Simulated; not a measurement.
# Rb2Au2Se2, PBE: a self-consistent calculation at fixed positions

Program: an electronic-structure code (development build), plane waves with its own PAW datasets. The cell is a known structure type with other elements put in, then strained and with its atoms displaced. It was generated, and needn't be a real material.

## Input

Lengths are in Å, energies in eV and positions fractional. Keys for the starting density, mixing and convergence are left out.

```yaml
crystal:
  lattice:
    - [3.369006, 4.252679, 0.053823]
    - [3.270939, -4.172489, -0.046291]
    - [-0.007483, -0.081334, -6.828641]
  atoms:
    - { symbol: Rb, position: [0.39541, 0.625453, 0.742701] }
    - { symbol: Rb, position: [0.630222, 0.373825, 0.243598] }
    - { symbol: Au, position: [0.976709, 0.997178, 0.020569] }
    - { symbol: Au, position: [0.005562, 0.018616, 0.480845] }
    - { symbol: Se, position: [0.790021, 0.168825, 0.760569] }
    - { symbol: Se, position: [0.1959, 0.835346, 0.252226] }
kpoints:
  mp_grid: { grid: [4, 4, 3], shift: [0.0, 0.5, 0.0] }
magnetization:
  spin_polarized: false
scf:
  occupations: { method: fermi_dirac }
  lower_state_search: "off"
hamiltonian:
  pseudopotentials: { kind: paw }
  xc: pbe
basis:
  ecutwfc: 420
```

## Result

- Free energy: -43775.0845 eV per cell, -7295.8474 eV per atom (its zero depends on the PAW datasets)
- Energy extrapolated to zero smearing: -43775.0845 eV per cell
- Valence electrons: 88
- k-points at the start of the run: 24
- Spin: not polarised

Electrons near each atom are the smooth valence density's integral over a sphere (radii in Å: Rb 1.40, Au 1.40, Se 1.40). The spheres may overlap, only waves up to 11 Å⁻¹ are summed, and the values aren't ionic charges.

| Atom | Electrons |
|---|---|
| Rb 1 | 7.47 |
| Rb 2 | 7.47 |
| Au 3 | 18.13 |
| Au 4 | 18.01 |
| Se 5 | 15.26 |
| Se 6 | 15.55 |

Long-wave Fourier components of the smooth valence density, as the integral over the cell of the density times exp(-iG·r), in electrons:

| h k l | d, Å | Re | Im |
|---|---|---|---|
| 0 0 1 | 6.827 | 0.70 | -4.28 |
| 1 0 0 | 5.275 | 30.4 | 2.97 |
| 0 1 0 | 5.154 | 36.5 | -1.81 |
| 1 -1 0 | 4.211 | 11.8 | 2.02 |
| 1 0 -1 | 4.207 | 16.9 | 9.38 |
| 1 0 1 | 4.141 | -16.8 | -1.36 |
| 0 1 1 | 4.140 | 14.5 | -3.25 |
| 0 1 -1 | 4.088 | -13.6 | 4.61 |
| 1 -1 -1 | 3.623 | 26.9 | 4.36 |
| 1 -1 1 | 3.546 | -27.7 | -2.61 |
| 0 0 2 | 3.414 | -8.15 | 0.85 |
| 1 1 0 | 3.319 | 56.6 | 0.13 |
| 1 1 -1 | 2.987 | 4.88 | 6.92 |
| 1 1 1 | 2.983 | -3.92 | 0.76 |

This state isn't known to be the ground state.
